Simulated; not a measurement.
# OIBi, a composed functional: a self-consistent calculation at fixed positions

Program: an electronic-structure code (development build), plane waves with its own PAW datasets. The cell is a known structure type with other elements put in, at an estimated volume. It was generated, and needn't be a real material.

## Input

Lengths are in Å, energies in eV and positions fractional. Keys for the starting density, mixing and convergence are left out.

```yaml
crystal:
  lattice:
    - [3.936832, 0.0, 0.0]
    - [-1.968416, 3.4094, 0.0]
    - [0.0, 0.0, 6.191497]
  atoms:
    - { symbol: O, position: [0.6667, 0.3333, 0.4227] }
    - { symbol: I, position: [0.3333, 0.6667, 0.7214] }
    - { symbol: Bi, position: [0.0, 0.0, 0.0] }
kpoints:
  mp_grid: { grid: [5, 5, 3], shift: [0.0, 0.0, 0.0] }
magnetization:
  spin_polarized: false
scf:
  occupations: { method: fermi_dirac }
  lower_state_search: "off"
hamiltonian:
  pseudopotentials: { kind: paw }
  xc: { exchange: { rpbe: 0.37, b88: 0.63 }, correlation: pbe }
basis:
  ecutwfc: 420
```

## Result

- Free energy: -20524.5342 eV per cell, -6841.5114 eV per atom (its zero depends on the PAW datasets)
- Energy extrapolated to zero smearing: -20524.5136 eV per cell
- Valence electrons: 38
- k-points at the start of the run: 24
- Spin: not polarised

Electrons near each atom are the smooth valence density's integral over a sphere (radii in Å: O 0.95, I 1.40, Bi 1.40). The spheres may overlap, only waves up to 11 Å⁻¹ are summed, and the values aren't ionic charges.

| Atom | Electrons |
|---|---|
| O 1 | 5.29 |
| I 2 | 15.03 |
| Bi 3 | 12.76 |

Long-wave Fourier components of the smooth valence density, as its integral over the cell times exp(-iG·r), in electrons:

| h k l | d, Å | Re | Im |
|---|---|---|---|
| 0 0 1 | 6.191 | 4.70 | 11.7 |
| 0 1 0 | 3.409 | 0.93 | 5.44 |
| 1 0 0 | 3.409 | 0.93 | -5.44 |
| 1 -1 0 | 3.409 | 0.92 | 5.44 |
| 0 0 2 | 3.096 | 1.02 | 0.38 |
| 0 1 1 | 2.986 | 0.30 | -1.99 |
| 0 1 -1 | 2.986 | 21.0 | 5.77 |
| 1 0 1 | 2.986 | 21.0 | -5.77 |
| 1 0 -1 | 2.986 | 0.30 | 1.99 |
| 1 -1 1 | 2.986 | 0.31 | -2.00 |
| 1 -1 -1 | 2.986 | 21.0 | 5.77 |
| 1 0 2 | 2.292 | 3.52 | 7.86 |
| 1 0 -2 | 2.292 | 13.0 | 8.02 |
| 0 1 2 | 2.292 | 13.0 | -8.02 |

This state isn't known to be the ground state.
